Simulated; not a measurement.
# H2S, a composed functional: a self-consistent calculation at fixed positions

Program: an electronic-structure code (development build), plane waves with its own PAW datasets. The cell is strained, with displaced atoms. It was generated, and needn't be a real material.

## Input

Lengths are in Å, energies in eV and positions fractional. Keys for the starting density, mixing and convergence are left out.

```yaml
crystal:
  lattice:
    - [-0.040927, 2.851272, 2.888298]
    - [2.829033, -0.019646, 2.867017]
    - [2.829267, 2.830225, -0.01988]
  atoms:
    - { symbol: H, position: [0.181288, 0.26781, 0.278501] }
    - { symbol: H, position: [0.755472, 0.738986, 0.782753] }
    - { symbol: S, position: [0.966845, 0.000914, 0.020473] }
kpoints:
  mp_grid: { grid: [3, 3, 3], shift: [0, 0, 0] }
magnetization:
  spin_polarized: false
scf:
  occupations: { method: fermi_dirac }
hamiltonian:
  pseudopotentials: { kind: paw }
  xc:
    exchange: pbe
    correlation: pbe
    exx: { coeff: 0.325, omega: 0.157 }
basis:
  ecutwfc: 420
```

## Result

The hybrid ran on the mesh above. Its free energy and density were then corrected to a 5×5×5 mesh, by adding the change that a PBE run showed between the two meshes.

- Free energy: -929.1631 eV per cell, -309.7210 eV per atom (its zero depends on the PAW datasets)
- Valence electrons: 8
- k-points at the start of the run: 14
- Spin: not polarised

Electrons near each atom are the smooth valence density's integral over a sphere (radii in Å: H 0.66, S 1.32). The spheres may overlap, only waves up to 11 Å⁻¹ are summed, and the values aren't ionic charges.

| Atom | Electrons |
|---|---|
| H 1 | 0.32 |
| H 2 | 0.33 |
| S 3 | 4.90 |

Long-wave Fourier components of the smooth valence density, as the integral over the cell of the density times exp(-iG·r), in electrons:

| h k l | d, Å | Re | Im |
|---|---|---|---|
| 1 0 0 | 3.337 | 3.11 | 0.66 |
| 0 1 0 | 3.305 | 2.85 | 0.00 |
| 0 0 1 | 3.304 | 2.93 | -0.36 |
| 1 1 1 | 3.274 | 2.78 | 0.24 |
| 1 1 0 | 2.887 | 1.47 | 0.35 |
| 1 0 1 | 2.850 | 1.45 | 0.23 |
| 0 1 1 | 2.849 | 1.45 | -0.07 |
| 1 0 -1 | 2.043 | 1.15 | 0.47 |
| 1 -1 0 | 2.030 | 1.14 | 0.26 |
| 2 1 1 | 2.029 | 1.20 | 0.25 |
| 0 1 -1 | 2.028 | 1.21 | 0.20 |
| 1 2 1 | 2.014 | 1.26 | -0.04 |
| 1 1 2 | 2.001 | 1.21 | -0.23 |
| 2 1 0 | 1.746 | 0.11 | 0.06 |

This state isn't known to be the ground state.
